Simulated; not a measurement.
# Se8SnMo6, PBE: a self-consistent calculation at fixed positions

Program: an electronic-structure code (development build), plane waves with its own PAW datasets. The cell is a known structure type with other elements put in, then strained and with its atoms displaced. It was generated, and needn't be a real material.

## Input

Lengths are in Å, energies in eV and positions fractional. Keys for the starting density, mixing and convergence are left out.

```yaml
crystal:
  lattice:
    - [6.548183, 0.139981, 0.136158]
    - [0.17427, 6.692446, -0.057457]
    - [0.171174, -0.022578, 6.756165]
  atoms:
    - { symbol: Se, position: [0.402237, 0.140777, 0.719824] }
    - { symbol: Se, position: [0.720885, 0.390758, 0.087078] }
    - { symbol: Se, position: [0.105761, 0.730821, 0.404041] }
    - { symbol: Se, position: [0.646102, 0.855932, 0.259007] }
    - { symbol: Se, position: [0.251859, 0.622718, 0.877785] }
    - { symbol: Se, position: [0.889314, 0.270888, 0.619604] }
    - { symbol: Se, position: [0.205677, 0.237115, 0.234073] }
    - { symbol: Se, position: [0.768993, 0.785742, 0.760586] }
    - { symbol: Sn, position: [0.008463, 0.975875, 0.041074] }
    - { symbol: Mo, position: [0.205891, 0.385062, 0.570884] }
    - { symbol: Mo, position: [0.593281, 0.263772, 0.419903] }
    - { symbol: Mo, position: [0.427721, 0.589304, 0.206029] }
    - { symbol: Mo, position: [0.777718, 0.596136, 0.443165] }
    - { symbol: Mo, position: [0.433894, 0.771163, 0.586684] }
    - { symbol: Mo, position: [0.570013, 0.454918, 0.798633] }
kpoints:
  mp_grid: { grid: [3, 3, 3], shift: [0.5, 0.5, 0.5] }
magnetization:
  spin_polarized: false
scf:
  occupations: { method: fermi_dirac }
  lower_state_search: "off"
hamiltonian:
  pseudopotentials: { kind: paw }
  xc: pbe
basis:
  ecutwfc: 420
```

## Result

- Free energy: -79514.9026 eV per cell, -5300.9935 eV per atom (its zero depends on the PAW datasets)
- Energy extrapolated to zero smearing: -79514.7859 eV per cell
- Valence electrons: 226
- k-points at the start of the run: 14
- Spin: not polarised

Electrons near each atom are the smooth valence density's integral over a sphere (radii in Å: Se 1.40, Sn 1.40, Mo 1.40). The spheres may overlap, only waves up to 11 Å⁻¹ are summed, and the values aren't ionic charges.

| Atom | Electrons |
|---|---|
| Se 1 | 15.48 |
| Se 2 | 15.53 |
| Se 3 | 15.37 |
| Se 4 | 15.46 |
| Se 5 | 15.43 |
| Se 6 | 15.52 |
| Se 7 | 15.16 |
| Se 8 | 15.23 |
| Sn 9 | 12.12 |
| Mo 10 | 13.10 |
| Mo 11 | 12.88 |
| Mo 12 | 12.94 |
| Mo 13 | 13.21 |
| Mo 14 | 12.91 |
| Mo 15 | 13.17 |

Long-wave Fourier components of the smooth valence density, as its integral over the cell times exp(-iG·r), in electrons:

| h k l | d, Å | Re | Im |
|---|---|---|---|
| 0 0 1 | 6.751 | -25.8 | 2.26 |
| 0 1 0 | 6.687 | -31.6 | 4.55 |
| 1 0 0 | 6.537 | -20.9 | 5.04 |
| 1 0 1 | 4.809 | 3.29 | -5.42 |
| 1 1 0 | 4.790 | 7.51 | -1.08 |
| 0 1 -1 | 4.783 | 1.74 | 4.90 |
| 0 1 1 | 4.719 | 8.36 | -0.32 |
| 1 0 -1 | 4.590 | -0.57 | 5.40 |
| 1 -1 0 | 4.567 | 16.4 | 0.66 |
| 1 1 1 | 3.953 | 21.9 | -1.74 |
| 1 1 -1 | 3.862 | 30.3 | 3.49 |
| 1 -1 1 | 3.858 | 18.9 | -8.89 |
| 1 -1 -1 | 3.711 | 16.6 | 7.59 |
| 0 0 2 | 3.375 | -20.8 | -8.62 |

This state isn't known to be the ground state.
